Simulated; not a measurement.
# AgCd2Au, PBE0: a self-consistent calculation at fixed positions

Program: an electronic-structure code (development build), plane waves with its own PAW datasets. The cell is strained, with displaced atoms. It was generated, and needn't be a real material.

## Input

Lengths are in Å, energies in eV and positions fractional. Keys for the starting density, mixing and convergence are left out.

```yaml
crystal:
  lattice:
    - [0.010037, 3.322118, 3.584342]
    - [3.276242, 0.239705, 3.354674]
    - [3.506006, 3.322214, 0.00994]
  atoms:
    - { symbol: Ag, position: [0.968177, 0.022947, 0.969851] }
    - { symbol: Cd, position: [0.278869, 0.231034, 0.230136] }
    - { symbol: Cd, position: [0.735381, 0.790473, 0.734546] }
    - { symbol: Au, position: [0.504867, 0.530394, 0.499702] }
kpoints:
  mp_grid: { grid: [3, 3, 3], shift: [0, 0, 0] }
magnetization:
  spin_polarized: false
scf:
  occupations: { method: gaussian, width: 0.1297 }
hamiltonian:
  pseudopotentials: { kind: paw }
  xc: pbe0
basis:
  ecutwfc: 420
```

## Result

The hybrid ran on the mesh above. Its free energy and density were then corrected to a 5×5×5 mesh, by adding the change that a PBE run showed between the two meshes.

- Free energy: -37257.7659 eV per cell, -9314.4415 eV per atom (its zero depends on the PAW datasets)
- Valence electrons: 78
- k-points at the start of the run: 14
- Spin: not polarised

Electrons near each atom are the smooth valence density's integral over a sphere (radii in Å: Ag 1.40, Cd 1.40, Au 1.40). The spheres may overlap, only waves up to 11 Å⁻¹ are summed, and the values aren't ionic charges.

| Atom | Electrons |
|---|---|
| Ag 1 | 18.11 |
| Cd 2 | 18.86 |
| Cd 3 | 18.81 |
| Au 4 | 17.94 |

Long-wave Fourier components of the smooth valence density, as its integral over the cell times exp(-iG·r), in electrons:

| h k l | d, Å | Re | Im |
|---|---|---|---|
| 1 1 1 | 3.969 | -1.52 | 6.73 |
| 0 0 1 | 3.938 | 0.75 | 2.82 |
| 1 0 0 | 3.931 | -3.95 | 3.57 |
| 0 1 0 | 3.594 | 6.33 | 0.15 |
| 1 1 0 | 3.452 | -2.45 | 1.17 |
| 0 1 1 | 3.373 | -2.00 | -3.05 |
| 1 0 1 | 3.189 | -3.17 | 2.84 |
| 1 0 -1 | 2.499 | 43.3 | -3.77 |
| 2 1 1 | 2.436 | 41.3 | 1.18 |
| 1 1 2 | 2.411 | 40.9 | 4.87 |
| 1 2 1 | 2.334 | 39.3 | -3.98 |
| 0 1 -1 | 2.259 | 38.1 | -8.53 |
| 1 -1 0 | 2.234 | 37.2 | 5.04 |
| 2 1 0 | 2.133 | 2.96 | 4.00 |

This state isn't known to be the ground state.
